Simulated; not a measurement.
# B2IrCe, PBE: a self-consistent calculation at fixed positions

Program: an electronic-structure code (development build), plane waves with its own PAW datasets. The cell is disordered. It was generated, and needn't be a real material.

## Input

Lengths are in Å, energies in eV and positions fractional. Keys for the starting density, mixing and convergence are left out.

```yaml
crystal:
  lattice:
    - [3.110791, -0.419582, 0.236447]
    - [0.159052, 4.333828, -0.176821]
    - [-0.175763, 0.602169, 4.284475]
  atoms:
    - { symbol: B, position: [0.714239, 0.513479, 0.491538] }
    - { symbol: B, position: [0.110194, 0.951787, 0.555677] }
    - { symbol: Ir, position: [0.208604, 0.530814, 0.828712] }
    - { symbol: Ce, position: [0.636362, 0.033337, 0.10427] }
kpoints:
  mp_grid: { grid: [6, 4, 4], shift: [0.5, 0.5, 0.5] }
magnetization:
  spin_polarized: false
scf:
  occupations: { method: fermi_dirac }
  lower_state_search: "off"
hamiltonian:
  pseudopotentials: { kind: paw }
  xc: pbe
basis:
  ecutwfc: 420
```

## Result

- Free energy: -18820.7213 eV per cell, -4705.1803 eV per atom (its zero depends on the PAW datasets)
- Energy extrapolated to zero smearing: -18820.6599 eV per cell
- Valence electrons: 35
- k-points at the start of the run: 48
- Spin: not polarised

Electrons near each atom are the smooth valence density's integral over a sphere (radii in Å: B 1.15, Ir 1.40, Ce 1.40). The spheres may overlap, only waves up to 11 Å⁻¹ are summed, and the values aren't ionic charges.

| Atom | Electrons |
|---|---|
| B 1 | 2.67 |
| B 2 | 2.68 |
| Ir 3 | 16.26 |
| Ce 4 | 9.68 |

Long-wave Fourier components of the smooth valence density, as its integral over the cell times exp(-iG·r), in electrons:

| h k l | d, Å | Re | Im |
|---|---|---|---|
| 0 0 1 | 4.308 | 7.99 | 7.44 |
| 0 1 0 | 4.297 | -5.61 | 1.75 |
| 0 1 1 | 3.206 | -3.43 | -12.0 |
| 1 0 0 | 3.131 | 0.26 | -5.85 |
| 0 1 -1 | 2.902 | 1.26 | 10.1 |
| 1 -1 0 | 2.663 | -5.82 | 8.14 |
| 1 0 1 | 2.564 | 7.69 | 1.27 |
| 1 0 -1 | 2.502 | -9.65 | -5.41 |
| 1 1 0 | 2.416 | -0.92 | 9.00 |
| 1 -1 -1 | 2.307 | 0.92 | 7.04 |
| 1 -1 1 | 2.226 | -7.88 | 3.53 |
| 1 1 1 | 2.179 | -6.24 | 5.70 |
| 0 0 2 | 2.154 | -2.13 | 3.23 |
| 0 2 0 | 2.149 | 8.81 | -2.97 |

This state isn't known to be the ground state.
